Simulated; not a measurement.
# Li2PbSiS4, r2SCAN: a self-consistent calculation at fixed positions

Program: an electronic-structure code (development build), plane waves with its own PAW datasets. The cell matches entry 2022291 of the Crystallography Open Database, at 1.030 times its volume per atom.

## Input

Lengths are in Å, energies in eV and positions fractional. Keys for the starting density, mixing and convergence are left out.

```yaml
crystal:
  lattice:
    - [-3.263306, 3.263306, 3.905432]
    - [3.263306, -3.263306, 3.905432]
    - [3.263306, 3.263306, -3.905432]
  atoms:
    - { symbol: Li, position: [0.75, 0.25, 0.5] }
    - { symbol: Li, position: [0.25, 0.75, 0.5] }
    - { symbol: Pb, position: [0.5, 0.5, 0.0] }
    - { symbol: Si, position: [0.0, 0.0, 0.0] }
    - { symbol: S, position: [0.34781, 0.34781, 0.38182] }
    - { symbol: S, position: [0.65219, 0.03401, 0.0] }
    - { symbol: S, position: [0.96599, 0.96599, 0.61818] }
    - { symbol: S, position: [0.03401, 0.65219, 0.0] }
kpoints:
  mp_grid: { grid: [4, 4, 4], shift: [0.0, 0.0, 0.0] }
magnetization:
  spin_polarized: false
scf:
  occupations: { method: fermi_dirac }
  lower_state_search: "off"
hamiltonian:
  pseudopotentials: { kind: paw }
  xc: r2scan
total_charge: 2
basis:
  ecutwfc: 500
```

## Result

- Free energy: -16610.4373 eV per cell, -2076.3047 eV per atom (its zero depends on the PAW datasets)
- Energy extrapolated to zero smearing: -16610.3296 eV per cell
- Valence electrons: 46
- k-points at the start of the run: 13
- Spin: not polarised

Electrons near each atom are the smooth valence density's integral over a sphere (radii in Å: Li 1.40, Pb 1.40, Si 1.40, S 1.32). The spheres may overlap, only waves up to 11 Å⁻¹ are summed, and the values aren't ionic charges.

| Atom | Electrons |
|---|---|
| Li 1 | 2.66 |
| Li 2 | 2.66 |
| Pb 3 | 11.60 |
| Si 4 | 3.87 |
| S 5 | 5.21 |
| S 6 | 5.21 |
| S 7 | 5.21 |
| S 8 | 5.21 |

Long-wave Fourier components of the smooth valence density, as its integral over the cell times exp(-iG·r), in electrons:

| h k l | d, Å | Re | Im |
|---|---|---|---|
| 1 0 -1 | 5.008 | -4.68 | 0.00 |
| 0 1 0 | 5.008 | -4.68 | 0.00 |
| 0 1 -1 | 5.008 | -4.68 | 0.00 |
| 1 0 0 | 5.008 | -4.68 | 0.00 |
| 0 0 1 | 4.615 | 10.1 | 0.00 |
| 1 -1 0 | 4.615 | 10.1 | 0.00 |
| 1 1 -1 | 3.905 | 0.97 | 0.00 |
| 1 -1 1 | 3.263 | 4.35 | 0.00 |
| 1 -1 -1 | 3.263 | 4.35 | 0.00 |
| 0 2 -1 | 2.981 | 11.5 | -8.20 |
| 1 1 0 | 2.981 | 11.5 | 8.20 |
| 1 1 -2 | 2.981 | 11.5 | 8.20 |
| 2 0 -1 | 2.981 | 11.5 | -8.20 |
| 2 -1 -1 | 2.734 | -7.34 | -4.60 |

This state isn't known to be the ground state.
